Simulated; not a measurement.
# Na12P4S16, PBE: a self-consistent calculation at fixed positions

Program: an electronic-structure code (development build), plane waves with its own PAW datasets. The cell is a slab in vacuum. It was generated, and needn't be a real material.

## Input

Lengths are in Å, energies in eV and positions fractional. Keys for the starting density, mixing and convergence are left out.

```yaml
crystal:
  lattice:
    - [7.211765, 0.0, 0.0]
    - [0.037276, 7.110004, 0.0]
    - [0.0, 0.0, 30.14799858]
  atoms:
    - { symbol: Na, position: [0.429932, 0.990986, 0.36979757] }
    - { symbol: Na, position: [0.405056, 0.983229, 0.59853835] }
    - { symbol: Na, position: [0.534194, 0.464561, 0.48040862] }
    - { symbol: Na, position: [0.546979, 0.482475, 0.71587524] }
    - { symbol: Na, position: [0.056174, 0.49741, 0.48544376] }
    - { symbol: Na, position: [0.043228, 0.494597, 0.71655296] }
    - { symbol: Na, position: [0.937873, 0.022535, 0.35518956] }
    - { symbol: Na, position: [0.926458, 0.029926, 0.60207106] }
    - { symbol: Na, position: [0.974304, 0.012497, 0.48728796] }
    - { symbol: Na, position: [0.972118, 0.967174, 0.71805757] }
    - { symbol: Na, position: [0.51167, 0.517628, 0.36854276] }
    - { symbol: Na, position: [0.507756, 0.498186, 0.60046943] }
    - { symbol: P, position: [0.499778, 0.980355, 0.48698892] }
    - { symbol: P, position: [0.443089, 0.007612, 0.71177848] }
    - { symbol: P, position: [0.027292, 0.541808, 0.37002565] }
    - { symbol: P, position: [0.97943, 0.461102, 0.59535898] }
    - { symbol: S, position: [0.174091, 0.31339, 0.33100941] }
    - { symbol: S, position: [0.159774, 0.339478, 0.56029252] }
    - { symbol: S, position: [0.810985, 0.334453, 0.40458237] }
    - { symbol: S, position: [0.820094, 0.343161, 0.64444117] }
    - { symbol: S, position: [0.130892, 0.679203, 0.40731354] }
    - { symbol: S, position: [0.132065, 0.706659, 0.6455794] }
    - { symbol: S, position: [0.85579, 0.636817, 0.32845998] }
    - { symbol: S, position: [0.799364, 0.643973, 0.56201435] }
    - { symbol: S, position: [0.353525, 0.812747, 0.28194243] }
    - { symbol: S, position: [0.317045, 0.789221, 0.52262449] }
    - { symbol: S, position: [0.672064, 0.823983, 0.44084933] }
    - { symbol: S, position: [0.642887, 0.848648, 0.67464264] }
    - { symbol: S, position: [0.315752, 0.172758, 0.44891831] }
    - { symbol: S, position: [0.3198, 0.228095, 0.68133228] }
    - { symbol: S, position: [0.664366, 0.176215, 0.29930985] }
    - { symbol: S, position: [0.624453, 0.1726, 0.52832868] }
kpoints:
  mp_grid: { grid: [3, 3, 1], shift: [0.0, 0.5, 0.0] }
magnetization:
  spin_polarized: false
scf:
  occupations: { method: fermi_dirac }
  lower_state_search: "off"
hamiltonian:
  pseudopotentials: { kind: paw }
  xc: pbe
efield:
  axis: 3
  dipole_correction: true
basis:
  ecutwfc: 420
```

## Result

- Free energy: -35305.0350 eV per cell, -1103.2823 eV per atom (its zero depends on the PAW datasets)
- Energy extrapolated to zero smearing: -35304.7390 eV per cell
- Valence electrons: 224
- k-points at the start of the run: 5
- Spin: not polarised

Electrons near each atom are the smooth valence density's integral over a sphere (radii in Å: Na 1.40, P 1.39, S 1.32). The spheres may overlap, only waves up to 11 Å⁻¹ are summed, and the values aren't ionic charges.

| Atom | Electrons |
|---|---|
| Na 1 | 8.21 |
| Na 2 | 8.22 |
| Na 3 | 8.28 |
| Na 4 | 8.21 |
| Na 5 | 8.26 |
| Na 6 | 8.24 |
| Na 7 | 8.25 |
| Na 8 | 8.23 |
| Na 9 | 8.18 |
| Na 10 | 8.16 |
| Na 11 | 8.21 |
| Na 12 | 8.25 |
| P 13 | 5.03 |
| P 14 | 4.74 |
| P 15 | 6.13 |
| P 16 | 5.41 |
| S 17 | 5.15 |
| S 18 | 5.62 |
| S 19 | 5.21 |
| S 20 | 5.46 |
| S 21 | 5.97 |
| S 22 | 5.17 |
| S 23 | 5.55 |
| S 24 | 5.40 |
| S 25 | 4.80 |
| S 26 | 5.33 |
| S 27 | 5.29 |
| S 28 | 5.33 |
| S 29 | 5.30 |
| S 30 | 5.48 |
| S 31 | 4.84 |
| S 32 | 5.45 |

Long-wave Fourier components of the smooth valence density, as its integral over the cell times exp(-iG·r), in electrons:

| h k l | d, Å | Re | Im |
|---|---|---|---|
| 0 0 1 | 30.148 | -150 | 16.6 |
| 0 0 2 | 15.074 | 14.4 | -4.48 |
| 0 0 3 | 10.049 | 45.3 | -15.3 |
| 0 0 4 | 7.537 | -13.0 | 6.89 |
| 1 0 0 | 7.212 | -0.27 | 0.30 |
| 0 1 0 | 7.110 | -3.77 | -2.86 |
| 1 0 1 | 7.014 | 0.94 | 3.68 |
| 1 0 -1 | 7.014 | 0.68 | -4.36 |
| 0 1 1 | 6.920 | 4.53 | -1.31 |
| 0 1 -1 | 6.920 | 1.73 | 7.21 |
| 1 0 2 | 6.505 | -2.47 | -1.10 |
| 1 0 -2 | 6.505 | -1.68 | -0.24 |
| 0 1 2 | 6.431 | -2.66 | -1.67 |
| 0 1 -2 | 6.431 | -0.67 | -2.79 |

This state isn't known to be the ground state.
